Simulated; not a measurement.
# HoV2B2, r2SCAN: a self-consistent calculation at fixed positions

Program: an electronic-structure code (development build), plane waves with its own PAW datasets. The cell is a known structure type with other elements put in, at an estimated volume. It was generated, and needn't be a real material.

## Input

Lengths are in Å, energies in eV and positions fractional. Keys for the starting density, mixing and convergence are left out.

```yaml
crystal:
  lattice:
    - [0.0, 3.614897, 0.0]
    - [3.614897, 0.0, 0.0]
    - [1.807449, 1.807449, -4.824462]
  atoms:
    - { symbol: Ho, position: [0.0, 0.0, 0.0], spin: 4.0 }
    - { symbol: V, position: [0.75, 0.25, 0.5], spin: -2.0 }
    - { symbol: V, position: [0.25, 0.75, 0.5], spin: 2.0 }
    - { symbol: B, position: [0.375, 0.375, 0.25] }
    - { symbol: B, position: [0.625, 0.625, 0.75] }
kpoints:
  mp_grid: { grid: [5, 5, 4], shift: [0.0, 0.0, 0.0] }
magnetization:
  spin_polarized: true
  magnetic_field: -44.0
scf:
  occupations: { method: gaussian, width: 0.0858 }
hamiltonian:
  pseudopotentials: { kind: paw }
  xc: r2scan
basis:
  ecutwfc: 500
```

## Result

- Free energy: -17480.7344 eV per cell, -3496.1469 eV per atom (its zero depends on the PAW datasets)
- Energy extrapolated to zero smearing: -17480.7312 eV per cell
- Valence electrons: 53
- k-points at the start of the run: 51 (the crystal's symmetry wasn't imposed)
- Spin: collinear
- Total spin moment of the cell: about -4.1 μB

Electrons near each atom are the smooth valence density's integral over a sphere (radii in Å: Ho 1.40, V 1.40, B 1.15). The spheres may overlap, only waves up to 11 Å⁻¹ are summed, and the values aren't ionic charges. The spin moments are the program's own, from other spheres that don't overlap.

| Atom | Electrons | Spin moment, μB |
|---|---|---|
| Ho 1 | 18.92 | -4.00 |
| V 2 | 12.84 | -0.01 |
| V 3 | 12.84 | -0.01 |
| B 4 | 2.98 | 0.01 |
| B 5 | 2.98 | 0.01 |

Long-wave Fourier components of the smooth valence density, as its integral over the cell times exp(-iG·r), in electrons:

| h k l | d, Å | Re | Im |
|---|---|---|---|
| 0 0 1 | 4.824 | -4.40 | 0.00 |
| 0 1 1 | 3.385 | 12.1 | 0.00 |
| 1 0 1 | 3.385 | 12.1 | 0.00 |
| 0 1 0 | 3.385 | 12.1 | 0.00 |
| 1 0 0 | 3.385 | 12.1 | 0.00 |
| 1 -1 0 | 2.556 | -0.64 | 0.00 |
| 1 1 1 | 2.556 | -0.63 | 0.00 |
| 0 0 2 | 2.412 | 23.1 | 0.00 |
| 0 1 2 | 2.403 | 12.6 | 0.00 |
| 1 0 2 | 2.403 | 12.6 | 0.00 |
| 0 1 -1 | 2.403 | 12.6 | 0.00 |
| 1 0 -1 | 2.403 | 12.6 | 0.00 |
| 1 1 2 | 2.259 | 23.4 | 0.00 |
| 1 -1 1 | 2.259 | 23.4 | 0.00 |

This state isn't known to be the ground state. An open f shell has many self-consistent states, and a run often ends in a higher one.
